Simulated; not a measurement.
# SrCoO3, a composed functional: a self-consistent calculation at fixed positions

Program: an electronic-structure code (development build), plane waves with its own PAW datasets. The cell is a known structure type with other elements put in, at an estimated volume. It was generated, and needn't be a real material.

## Input

Lengths are in Å, energies in eV and positions fractional. Keys for the starting density, mixing and convergence are left out.

```yaml
crystal:
  lattice:
    - [3.97258498, 0.0, 0.0]
    - [0.0, 3.97258498, 0.0]
    - [0.0, 0.0, 3.97258498]
  atoms:
    - { symbol: Sr, position: [0.0, 0.0, 0.0] }
    - { symbol: Co, position: [0.5, 0.5, 0.5], spin: 3.0 }
    - { symbol: O, position: [0.5, 0.5, 0.0] }
    - { symbol: O, position: [0.0, 0.5, 0.5] }
    - { symbol: O, position: [0.5, 0.0, 0.5] }
kpoints:
  mp_grid: { grid: [3, 3, 3], shift: [0, 0, 0] }
magnetization:
  spin_polarized: true
scf:
  occupations: { method: fermi_dirac }
hamiltonian:
  pseudopotentials: { kind: paw }
  xc: { preset: r2scan0, exx: 0.062 }
basis:
  ecutwfc: 500
```

## Result

The hybrid ran on the mesh above. Its free energy and density were then corrected to a 5×5×5 mesh, by adding the change that an r2SCAN run showed between the two meshes.

- Free energy: -10392.6747 eV per cell, -2078.5349 eV per atom (its zero depends on the PAW datasets)
- Valence electrons: 45
- Spin: collinear
- Total spin moment of the cell: about 3.4 μB

Electrons near each atom are the smooth valence density's integral over a sphere (radii in Å: Sr 1.40, Co 1.39, O 0.95). The spheres may overlap, only waves up to 11 Å⁻¹ are summed, and the values aren't ionic charges. The spin moments are the program's own, from other spheres that don't overlap.

| Atom | Electrons | Spin moment, μB |
|---|---|---|
| Sr 1 | 7.98 | 0.00 |
| Co 2 | 16.88 | 2.50 |
| O 3 | 5.63 | 0.09 |
| O 4 | 5.63 | 0.09 |
| O 5 | 5.63 | 0.09 |

Long-wave Fourier components of the smooth valence density, as its integral over the cell times exp(-iG·r), in electrons:

| h k l | d, Å | Re | Im |
|---|---|---|---|
| 0 0 1 | 3.973 | -12.8 | 0.00 |
| 0 1 0 | 3.973 | -12.8 | 0.00 |
| 1 0 0 | 3.973 | -12.8 | 0.00 |
| 0 1 1 | 2.809 | 11.8 | 0.00 |
| 0 1 -1 | 2.809 | 11.8 | 0.00 |
| 1 0 1 | 2.809 | 11.8 | 0.00 |
| 1 0 -1 | 2.809 | 11.8 | 0.00 |
| 1 1 0 | 2.809 | 11.8 | 0.00 |
| 1 -1 0 | 2.809 | 11.8 | 0.00 |
| 1 1 1 | 2.294 | 3.34 | 0.00 |
| 1 1 -1 | 2.294 | 3.32 | 0.00 |
| 1 -1 1 | 2.294 | 3.32 | 0.00 |
| 1 -1 -1 | 2.294 | 3.32 | 0.00 |
| 0 0 2 | 1.986 | 20.6 | 0.00 |

This state isn't known to be the ground state. A hybrid can settle in a wrong state on a partly filled d or f shell, so these values are doubtful.
